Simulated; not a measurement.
# CdCrF5, PBE: a self-consistent calculation at fixed positions

Program: an electronic-structure code (development build), plane waves with its own PAW datasets. The cell is a crystal's, with a point defect. It was generated, and needn't be a real material.

## Input

Lengths are in Å, energies in eV and positions fractional. Keys for the starting density, mixing and convergence are left out.

```yaml
crystal:
  lattice:
    - [2.613522, 4.46383, -0.01713]
    - [-2.612035, 4.462972, 0.005992]
    - [-0.021601, -2.98147, 4.774623]
  atoms:
    - { symbol: Cd, position: [0.494742, 0.509539, 0.500972] }
    - { symbol: Cr, position: [0.000769, 0.004615, 0.012221] }
    - { symbol: F, position: [0.231847, 0.620003, 0.780663] }
    - { symbol: F, position: [0.917465, 0.224981, 0.765009] }
    - { symbol: F, position: [0.626217, 0.937817, 0.770617] }
    - { symbol: F, position: [0.78015, 0.366606, 0.235553] }
    - { symbol: F, position: [0.36499, 0.091843, 0.229289] }
kpoints:
  mp_grid: { grid: [4, 4, 4], shift: [0.0, 0.0, 0.0] }
magnetization:
  spin_polarized: false
scf:
  occupations: { method: fermi_dirac, width: 0.0909 }
hamiltonian:
  pseudopotentials: { kind: paw }
  xc: pbe
basis:
  ecutwfc: 420
```

## Result

- Free energy: -15673.8712 eV per cell, -2239.1245 eV per atom (its zero depends on the PAW datasets)
- Energy extrapolated to zero smearing: -15673.7016 eV per cell
- Valence electrons: 69
- k-points at the start of the run: 36
- Spin: not polarised

Electrons near each atom are the smooth valence density's integral over a sphere (radii in Å: Cd 1.40, Cr 1.40, F 0.96). The spheres may overlap, only waves up to 11 Å⁻¹ are summed, and the values aren't ionic charges.

| Atom | Electrons |
|---|---|
| Cd 1 | 18.52 |
| Cr 2 | 14.07 |
| F 3 | 6.67 |
| F 4 | 6.67 |
| F 5 | 6.69 |
| F 6 | 6.70 |
| F 7 | 6.70 |

Long-wave Fourier components of the smooth valence density, as the integral over the cell of the density times exp(-iG·r), in electrons:

| h k l | d, Å | Re | Im |
|---|---|---|---|
| 0 0 1 | 4.771 | -1.11 | 5.70 |
| 0 1 0 | 4.309 | -1.76 | -7.07 |
| 1 0 0 | 4.291 | -6.28 | 2.24 |
| 1 1 -1 | 4.264 | 4.10 | -3.22 |
| 1 0 -1 | 3.831 | 25.2 | -3.66 |
| 0 1 -1 | 3.804 | 34.0 | -1.86 |
| 1 1 0 | 3.783 | 25.1 | -4.75 |
| 0 1 1 | 2.812 | 14.7 | -1.03 |
| 1 1 -2 | 2.795 | 24.4 | 3.22 |
| 1 0 1 | 2.791 | 21.3 | 3.34 |
| 1 -1 0 | 2.613 | 8.01 | 6.48 |
| 2 1 -1 | 2.586 | 7.10 | -4.11 |
| 1 2 -1 | 2.585 | 11.1 | 2.29 |
| 1 0 -2 | 2.427 | -3.16 | -2.51 |

This state isn't known to be the ground state. Spin polarisation was switched off, and a magnetic state may lie much lower.
